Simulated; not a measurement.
# Os2CeGa3, PBE: a self-consistent calculation at fixed positions

Program: an electronic-structure code (development build), plane waves with its own PAW datasets. The cell is a known structure type with other elements put in, then strained and with its atoms displaced. It was generated, and needn't be a real material.

## Input

Lengths are in Å, energies in eV and positions fractional. Keys for the starting density, mixing and convergence are left out.

```yaml
crystal:
  lattice:
    - [5.27814, -0.025121, 0.165977]
    - [-2.660826, 4.722466, 0.11251]
    - [0.130832, 0.177942, 4.175389]
  atoms:
    - { symbol: Os, position: [0.366303, 0.717883, 0.962069] }
    - { symbol: Os, position: [0.681297, 0.325938, 0.974375] }
    - { symbol: Ce, position: [0.014927, 0.007642, 0.052001] }
    - { symbol: Ga, position: [0.582674, 0.079114, 0.496455] }
    - { symbol: Ga, position: [0.439769, 0.496927, 0.462172] }
    - { symbol: Ga, position: [0.979088, 0.49074, 0.453439] }
kpoints:
  mp_grid: { grid: [4, 4, 4], shift: [0.5, 0.0, 0.5] }
magnetization:
  spin_polarized: false
scf:
  occupations: { method: fermi_dirac }
  lower_state_search: "off"
hamiltonian:
  pseudopotentials: { kind: paw }
  xc: pbe
basis:
  ecutwfc: 420
```

## Result

- Free energy: -40693.0239 eV per cell, -6782.1707 eV per atom (its zero depends on the PAW datasets)
- Energy extrapolated to zero smearing: -40692.9069 eV per cell
- Valence electrons: 83
- k-points at the start of the run: 32
- Spin: not polarised

Electrons near each atom are the smooth valence density's integral over a sphere (radii in Å: Os 1.40, Ce 1.40, Ga 1.40). The spheres may overlap, only waves up to 11 Å⁻¹ are summed, and the values aren't ionic charges.

| Atom | Electrons |
|---|---|
| Os 1 | 14.91 |
| Os 2 | 15.05 |
| Ce 3 | 9.45 |
| Ga 4 | 12.88 |
| Ga 5 | 12.42 |
| Ga 6 | 12.74 |

Long-wave Fourier components of the smooth valence density, as its integral over the cell times exp(-iG·r), in electrons:

| h k l | d, Å | Re | Im |
|---|---|---|---|
| 0 1 0 | 4.697 | -12.8 | -5.32 |
| 1 -1 0 | 4.623 | -19.0 | 3.13 |
| 1 0 0 | 4.570 | -14.7 | 4.12 |
| 0 0 1 | 4.158 | -0.92 | -3.34 |
| 0 1 1 | 3.253 | 7.27 | 7.65 |
| 1 0 1 | 3.234 | 2.02 | -5.53 |
| 1 -1 1 | 3.113 | 3.03 | -5.92 |
| 1 -1 -1 | 3.070 | 3.17 | 0.00 |
| 0 1 -1 | 2.991 | 9.22 | 3.45 |
| 1 0 -1 | 2.938 | 2.33 | 2.61 |
| 1 -2 0 | 2.708 | 11.9 | -4.76 |
| 1 1 0 | 2.676 | 13.5 | 4.00 |
| 2 -1 0 | 2.635 | 11.5 | -14.8 |
| 1 1 1 | 2.366 | 20.4 | -9.98 |

This state isn't known to be the ground state.
